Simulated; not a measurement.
# Ba2Au3, PBEsol: a self-consistent calculation at fixed positions

Program: an electronic-structure code (development build), plane waves with its own PAW datasets. The cell is a crystal's, with a point defect. It was generated, and needn't be a real material.

## Input

Lengths are in Å, energies in eV and positions fractional. Keys for the starting density, mixing and convergence are left out.

```yaml
crystal:
  lattice:
    - [4.657684, -0.024978, 0.108244]
    - [-2.350473, 4.073141, -0.061244]
    - [0.185619, -0.014102, 7.907705]
  atoms:
    - { symbol: Ba, position: [0.030667, 0.025178, 0.008792] }
    - { symbol: Ba, position: [0.003859, 0.96413, 0.522401] }
    - { symbol: Au, position: [0.377022, 0.717804, 0.23518] }
    - { symbol: Au, position: [0.340976, 0.634331, 0.757993] }
    - { symbol: Au, position: [0.670098, 0.351625, 0.751404] }
kpoints:
  mp_grid: { grid: [5, 5, 3], shift: [0.5, 0.0, 0.5] }
magnetization:
  spin_polarized: false
scf:
  occupations: { method: fermi_dirac }
  lower_state_search: "off"
hamiltonian:
  pseudopotentials: { kind: paw }
  xc: pbesol
basis:
  ecutwfc: 420
```

## Result

- Free energy: -50749.1423 eV per cell, -10149.8285 eV per atom (its zero depends on the PAW datasets)
- Energy extrapolated to zero smearing: -50749.0909 eV per cell
- Valence electrons: 77
- k-points at the start of the run: 38
- Spin: not polarised

Electrons near each atom are the smooth valence density's integral over a sphere (radii in Å: Ba 1.40, Au 1.40). The spheres may overlap, only waves up to 11 Å⁻¹ are summed, and the values aren't ionic charges.

| Atom | Electrons |
|---|---|
| Ba 1 | 7.40 |
| Ba 2 | 7.40 |
| Au 3 | 17.79 |
| Au 4 | 18.00 |
| Au 5 | 18.01 |

Long-wave Fourier components of the smooth valence density, as its integral over the cell times exp(-iG·r), in electrons:

| h k l | d, Å | Re | Im |
|---|---|---|---|
| 0 0 1 | 7.901 | 2.76 | 18.4 |
| 0 1 0 | 4.061 | -10.8 | 13.8 |
| 1 -1 0 | 4.056 | -7.37 | 11.5 |
| 1 0 0 | 4.019 | -14.7 | -10.7 |
| 0 0 2 | 3.951 | -32.5 | -2.98 |
| 1 -1 1 | 3.672 | 10.2 | 1.05 |
| 1 0 1 | 3.640 | -11.3 | -5.85 |
| 0 1 -1 | 3.616 | -14.4 | 13.8 |
| 0 1 1 | 3.607 | 13.1 | -14.0 |
| 1 -1 -1 | 3.548 | -11.4 | 4.08 |
| 1 0 -1 | 3.528 | 8.41 | 1.57 |
| 1 -1 2 | 2.892 | 20.5 | -11.2 |
| 1 0 2 | 2.874 | 24.7 | 6.15 |
| 0 1 -2 | 2.836 | 20.6 | -8.23 |

This state isn't known to be the ground state.
